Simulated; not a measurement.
# PdSr2O2, PBE with spin-orbit coupling: a self-consistent calculation at fixed positions

Program: an electronic-structure code (development build), plane waves with its own PAW datasets. The cell is a crystal's, with a point defect. It was generated, and needn't be a real material.

## Input

Lengths are in Å, energies in eV and positions fractional. Keys for the starting density, mixing and convergence are left out.

```yaml
crystal:
  lattice:
    - [0.006267, 3.89188, -0.002328]
    - [3.465287, 0.005562, -0.001735]
    - [1.738929, 1.952475, -6.275258]
  atoms:
    - { symbol: Pd, position: [0.494424, 0.005421, 0.993273], spin: 1, spin_axis: [0.25579, 0.28721, -0.92308] }
    - { symbol: Sr, position: [0.134066, 0.649419, 0.701388] }
    - { symbol: Sr, position: [0.836799, 0.387226, 0.303442] }
    - { symbol: O, position: [0.327109, 0.825441, 0.332124] }
    - { symbol: O, position: [0.018959, 0.997394, 0.001657] }
kpoints:
  mp_grid: { grid: [5, 5, 3], shift: [0.0, 0.5, 0.0] }
magnetization:
  noncollinear: true
  spin_orbit: true
scf:
  occupations: { method: fermi_dirac }
hamiltonian:
  pseudopotentials: { kind: paw_fr }
  xc: pbe
basis:
  ecutwfc: 420
```

## Result

- Free energy: -15201.9870 eV per cell, -3040.3974 eV per atom (its zero depends on the PAW datasets)
- Energy extrapolated to zero smearing: -15201.9695 eV per cell
- Valence electrons: 50
- k-points at the start of the run: 75
- Spin: spinor wavefunctions, with every site's spin moment under 0.01 μB

Electrons near each atom are the smooth valence density's integral over a sphere (radii in Å: Pd 1.40, Sr 1.40, O 0.95). The spheres may overlap, only waves up to 11 Å⁻¹ are summed, and the values aren't ionic charges.

| Atom | Electrons |
|---|---|
| Pd 1 | 17.77 |
| Sr 2 | 8.22 |
| Sr 3 | 8.16 |
| O 4 | 5.66 |
| O 5 | 5.79 |

Long-wave Fourier components of the smooth valence density, as its integral over the cell times exp(-iG·r), in electrons:

| h k l | d, Å | Re | Im |
|---|---|---|---|
| 0 0 1 | 6.273 | 14.0 | -4.21 |
| 1 0 1 | 3.718 | -4.54 | 3.05 |
| 1 0 0 | 3.716 | -3.99 | -4.86 |
| 0 1 1 | 3.341 | 14.9 | -3.24 |
| 0 1 0 | 3.339 | 12.4 | 4.77 |
| 0 0 2 | 3.137 | 6.15 | 5.39 |
| 1 0 2 | 2.851 | -10.7 | -2.38 |
| 1 0 -1 | 2.847 | -10.6 | -0.93 |
| 0 1 2 | 2.670 | 18.1 | -0.78 |
| 0 1 -1 | 2.667 | 17.5 | -1.70 |
| 1 1 1 | 2.592 | -17.9 | -1.00 |
| 1 -1 0 | 2.584 | -17.7 | -2.75 |
| 1 1 2 | 2.397 | -1.00 | 1.91 |
| 1 1 0 | 2.394 | -2.10 | -3.36 |

This state isn't known to be the ground state.
